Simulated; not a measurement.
# Au2Ca4Co2, PBE0: a self-consistent calculation at fixed positions

Program: an electronic-structure code (development build), plane waves with its own PAW datasets. The cell is a known structure type with other elements put in, then strained and with its atoms displaced. It was generated, and needn't be a real material.

## Input

Lengths are in Å, energies in eV and positions fractional. Keys for the starting density, mixing and convergence are left out.

```yaml
crystal:
  lattice:
    - [3.726131, 0.034365, -0.012476]
    - [1.776399, -9.375387, -0.038358]
    - [0.017136, -0.017493, -5.135142]
  atoms:
    - { symbol: Au, position: [0.020194, 0.912708, 0.781589] }
    - { symbol: Au, position: [0.996951, 0.076889, 0.253369] }
    - { symbol: Ca, position: [0.174277, 0.572958, 0.740037] }
    - { symbol: Ca, position: [0.754399, 0.435352, 0.242116] }
    - { symbol: Co, position: [0.811053, 0.387508, 0.717812] }
    - { symbol: Co, position: [0.182668, 0.612245, 0.300087] }
    - { symbol: Ca, position: [0.397598, 0.20378, 0.774685] }
    - { symbol: Ca, position: [0.615208, 0.798407, 0.234901] }
kpoints:
  mp_grid: { grid: [4, 1, 3], shift: [0, 0, 0] }
magnetization:
  spin_polarized: false
scf:
  occupations: { method: fermi_dirac }
hamiltonian:
  pseudopotentials: { kind: paw }
  xc: pbe0
basis:
  ecutwfc: 420
```

## Result

The hybrid ran on the mesh above. Its free energy and density were then corrected to a 5×2×4 mesh, by adding the change that a PBE run showed between the two meshes.

- Free energy: -43814.4367 eV per cell, -5476.8046 eV per atom (its zero depends on the PAW datasets)
- Valence electrons: 112
- k-points at the start of the run: 7
- Spin: not polarised

Electrons near each atom are the smooth valence density's integral over a sphere (radii in Å: Au 1.40, Ca 1.40, Co 1.39). The spheres may overlap, only waves up to 11 Å⁻¹ are summed, and the values aren't ionic charges.

| Atom | Electrons |
|---|---|
| Au 1 | 17.76 |
| Au 2 | 17.75 |
| Ca 3 | 8.82 |
| Ca 4 | 8.78 |
| Co 5 | 16.78 |
| Co 6 | 16.84 |
| Ca 7 | 8.54 |
| Ca 8 | 8.55 |

Long-wave Fourier components of the smooth valence density, as its integral over the cell times exp(-iG·r), in electrons:

| h k l | d, Å | Re | Im |
|---|---|---|---|
| 0 1 0 | 9.391 | -5.14 | 1.41 |
| 0 0 1 | 5.135 | -3.16 | 0.07 |
| 0 2 0 | 4.696 | 18.0 | 0.70 |
| 0 1 1 | 4.519 | 20.3 | -1.12 |
| 0 1 -1 | 4.492 | -2.93 | 0.91 |
| 1 0 0 | 3.667 | 31.4 | -0.15 |
| 1 1 0 | 3.642 | 24.4 | 0.63 |
| 0 2 1 | 3.477 | -33.4 | 2.24 |
| 0 2 -1 | 3.453 | 30.5 | 6.50 |
| 1 -1 0 | 3.228 | -5.86 | -4.23 |
| 1 2 0 | 3.176 | -11.4 | -1.66 |
| 0 3 0 | 3.130 | 1.96 | 0.54 |
| 1 0 1 | 2.992 | -5.06 | 2.89 |
| 1 1 1 | 2.982 | -4.47 | -1.91 |

This state isn't known to be the ground state.
